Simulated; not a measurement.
# Bi2Ca2S8Al2, PBE: a self-consistent calculation at fixed positions

Program: an electronic-structure code (development build), plane waves with its own PAW datasets. The cell is a known structure type with other elements put in, then strained and with its atoms displaced. It was generated, and needn't be a real material.

## Input

Lengths are in Å, energies in eV and positions fractional. Keys for the starting density, mixing and convergence are left out.

```yaml
crystal:
  lattice:
    - [-0.10671, 6.125914, 0.112529]
    - [7.28404, -3.191003, -0.198931]
    - [1.607922, -0.159387, -7.423233]
  atoms:
    - { symbol: Bi, position: [0.457841, 0.909598, 0.256347] }
    - { symbol: Bi, position: [0.537766, 0.090261, 0.742516] }
    - { symbol: Ca, position: [0.808935, 0.634868, 0.691388] }
    - { symbol: Ca, position: [0.183942, 0.359905, 0.303634] }
    - { symbol: S, position: [0.338344, 0.685258, 0.550397] }
    - { symbol: S, position: [0.661446, 0.31898, 0.455337] }
    - { symbol: S, position: [0.971332, 0.929004, 0.317549] }
    - { symbol: S, position: [0.02626, 0.066237, 0.67464] }
    - { symbol: S, position: [0.603365, 0.720493, 0.070238] }
    - { symbol: S, position: [0.902391, 0.286128, 0.936566] }
    - { symbol: S, position: [0.384564, 0.27806, 0.934076] }
    - { symbol: S, position: [0.106242, 0.71417, 0.068488] }
    - { symbol: Al, position: [0.89314, 0.791535, 0.156586] }
    - { symbol: Al, position: [0.10445, 0.208845, 0.842595] }
kpoints:
  mp_grid: { grid: [3, 3, 3], shift: [0.5, 0.5, 0.0] }
magnetization:
  spin_polarized: false
scf:
  occupations: { method: gaussian, width: 0.1125 }
  lower_state_search: "off"
hamiltonian:
  pseudopotentials: { kind: paw }
  xc: pbe
basis:
  ecutwfc: 420
```

## Result

- Free energy: -36718.7841 eV per cell, -2622.7703 eV per atom (its zero depends on the PAW datasets)
- Energy extrapolated to zero smearing: -36718.7841 eV per cell
- Valence electrons: 104
- k-points at the start of the run: 14
- Spin: not polarised

Electrons near each atom are the smooth valence density's integral over a sphere (radii in Å: Bi 1.40, Ca 1.40, S 1.32, Al 1.40). The spheres may overlap, only waves up to 11 Å⁻¹ are summed, and the values aren't ionic charges.

| Atom | Electrons |
|---|---|
| Bi 1 | 12.73 |
| Bi 2 | 12.72 |
| Ca 3 | 8.22 |
| Ca 4 | 8.22 |
| S 5 | 5.29 |
| S 6 | 5.31 |
| S 7 | 5.71 |
| S 8 | 5.65 |
| S 9 | 5.70 |
| S 10 | 5.64 |
| S 11 | 5.71 |
| S 12 | 5.63 |
| Al 13 | 4.81 |
| Al 14 | 4.80 |

Long-wave Fourier components of the smooth valence density, as its integral over the cell times exp(-iG·r), in electrons:

| h k l | d, Å | Re | Im |
|---|---|---|---|
| 0 0 1 | 7.387 | 0.01 | -0.31 |
| 0 1 0 | 7.035 | 12.9 | 0.02 |
| 0 1 1 | 5.804 | 13.3 | -0.32 |
| 1 -1 0 | 5.667 | -8.66 | 0.07 |
| 1 0 0 | 5.559 | -9.49 | -0.59 |
| 1 -1 -1 | 4.796 | -12.6 | 0.61 |
| 0 1 -1 | 4.594 | -12.0 | -0.03 |
| 1 0 1 | 4.573 | -11.5 | -1.08 |
| 1 0 -1 | 4.321 | 13.5 | -0.24 |
| 1 -1 1 | 4.246 | 13.7 | 0.71 |
| 1 -2 0 | 3.771 | -12.4 | 0.22 |
| 0 0 2 | 3.693 | -18.4 | -1.16 |
| 1 -2 -1 | 3.681 | -10.1 | -0.39 |
| 1 1 0 | 3.676 | -13.5 | -0.84 |

This state isn't known to be the ground state.
